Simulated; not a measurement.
# NSOH, r2SCAN: a self-consistent calculation at fixed positions

Program: an electronic-structure code (development build), plane waves with its own PAW datasets. The system is an isolated atom, molecule or cluster in a periodic box.

## Input

Lengths are in Å, energies in eV and positions fractional. Keys for the starting density, mixing and convergence are left out.

```yaml
crystal:
  lattice:
    - [10.057423, 0.0, 0.0]
    - [0.0, 8.496827, 0.0]
    - [0.0, 0.0, 7.836302]
  atoms:
    - { symbol: "N", position: [0.498823437, 0.441420802, 0.544499939] }
    - { symbol: S, position: [0.645094377, 0.420090468, 0.495343261] }
    - { symbol: O, position: [0.417325491, 0.543026852, 0.455500061] }
    - { symbol: H, position: [0.354905623, 0.579909532, 0.528511096] }
kpoints:
  mp_grid: { grid: [1, 1, 1], shift: [0.0, 0.0, 0.0] }
magnetization:
  spin_polarized: false
scf:
  occupations: { method: fermi_dirac }
  lower_state_search: "off"
hamiltonian:
  pseudopotentials: { kind: paw }
  xc: r2scan
basis:
  ecutwfc: 500
```

## Result

- Free energy: -1871.0456 eV per cell, -467.7614 eV per atom (its zero depends on the PAW datasets)
- Energy extrapolated to zero smearing: -1871.0450 eV per cell
- Valence electrons: 18
- k-points at the start of the run: 1
- Spin: not polarised

Electrons near each atom are the smooth valence density's integral over a sphere (radii in Å: N 1.02, S 1.32, O 0.95, H 0.66). The spheres may overlap, only waves up to 11 Å⁻¹ are summed, and the values aren't ionic charges.

| Atom | Electrons |
|---|---|
| N 1 | 5.31 |
| S 2 | 5.86 |
| O 3 | 6.02 |
| H 4 | 1.22 |

Long-wave Fourier components of the smooth valence density, as its integral over the cell times exp(-iG·r), in electrons:

| h k l | d, Å | Re | Im |
|---|---|---|---|
| 1 0 0 | 10.057 | -13.9 | 0.81 |
| 0 1 0 | 8.497 | -15.4 | -2.41 |
| 0 0 1 | 7.836 | -16.0 | -0.35 |
| 1 1 0 | 6.491 | 14.9 | 1.40 |
| 1 -1 0 | 6.491 | 9.25 | -1.79 |
| 1 0 1 | 6.181 | 11.9 | -0.48 |
| 1 0 -1 | 6.181 | 13.0 | -0.67 |
| 0 1 1 | 5.761 | 14.7 | 2.47 |
| 0 1 -1 | 5.761 | 12.9 | 1.66 |
| 2 0 0 | 5.029 | 5.80 | 1.12 |
| 1 1 1 | 4.999 | -13.7 | -1.66 |
| 1 1 -1 | 4.999 | -13.1 | -1.00 |
| 1 -1 1 | 4.999 | -6.95 | 1.43 |
| 1 -1 -1 | 4.999 | -9.65 | 1.39 |

This state isn't known to be the ground state.
